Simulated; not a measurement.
# Si2Fe2S2, PBEsol +U: a self-consistent calculation at fixed positions

Program: an electronic-structure code (development build), plane waves with its own PAW datasets. The cell is a known structure type with other elements put in, at an estimated volume. It was generated, and needn't be a real material.

## Input

Lengths are in Å, energies in eV and positions fractional. Keys for the starting density, mixing and convergence are left out.

```yaml
crystal:
  lattice:
    - [3.4168562, 0.0, 0.0]
    - [0.0, 3.4168562, 0.0]
    - [0.0, 0.0, 7.5719817]
  atoms:
    - { symbol: Si, position: [0.0, 0.0, 0.0], spin: 0.0 }
    - { symbol: Si, position: [0.5, 0.5, 0.0], spin: 0.0 }
    - { symbol: Fe, position: [0.0, 0.5, 0.277], spin: 4.0 }
    - { symbol: Fe, position: [0.5, 0.0, 0.723], spin: 4.0 }
    - { symbol: S, position: [0.0, 0.5, 0.622], spin: 0.0 }
    - { symbol: S, position: [0.5, 0.0, 0.378], spin: 0.0 }
kpoints:
  mp_grid: { grid: [5, 5, 3], shift: [0.5, 0.5, 0.5] }
magnetization:
  spin_polarized: true
scf:
  occupations: { method: cold, width: 0.0709 }
hamiltonian:
  pseudopotentials: { kind: paw }
  xc: pbesol
  hubbard:
    projectors: all-electron-atomic
    sites: [{ species: Fe, l: d, u_eff: 1.91 }]
basis:
  ecutwfc: 420
```

## Result

- Free energy: -11907.5222 eV per cell, -1984.5870 eV per atom (its zero depends on the PAW datasets)
- Energy extrapolated to zero smearing: -11907.5219 eV per cell
- Valence electrons: 52
- k-points at the start of the run: 12
- Spin: collinear
- Total spin moment of the cell: about 6.9 μB

Electrons near each atom are the smooth valence density's integral over a sphere (radii in Å: Si 1.40, Fe 1.40, S 1.32). The spheres may overlap, only waves up to 11 Å⁻¹ are summed, and the values aren't ionic charges. The spin moments are the program's own, from other spheres that don't overlap.

| Atom | Electrons | Spin moment, μB |
|---|---|---|
| Si 1 | 3.62 | 0.05 |
| Si 2 | 3.62 | 0.05 |
| Fe 3 | 15.39 | 3.14 |
| Fe 4 | 15.39 | 3.14 |
| S 5 | 5.31 | 0.15 |
| S 6 | 5.31 | 0.15 |

Long-wave Fourier components of the smooth valence density, as its integral over the cell times exp(-iG·r), in electrons:

| h k l | d, Å | Re | Im |
|---|---|---|---|
| 0 0 1 | 7.572 | -6.12 | 0.00 |
| 0 0 2 | 3.786 | -20.1 | 0.00 |
| 0 1 1 | 3.114 | 0.00 | 19.0 |
| 0 1 -1 | 3.114 | 0.00 | -19.0 |
| 1 0 1 | 3.114 | 0.00 | -19.0 |
| 1 0 -1 | 3.114 | 0.00 | 19.0 |
| 0 1 2 | 2.537 | 0.00 | -3.06 |
| 0 1 -2 | 2.537 | 0.00 | 3.06 |
| 1 0 2 | 2.537 | 0.00 | 3.06 |
| 1 0 -2 | 2.537 | 0.00 | -3.06 |
| 0 0 3 | 2.524 | 13.4 | 0.00 |
| 1 1 0 | 2.416 | -22.1 | 0.00 |
| 1 -1 0 | 2.416 | -22.1 | 0.00 |
| 1 1 1 | 2.302 | 5.74 | 0.00 |

This state isn't known to be the ground state.
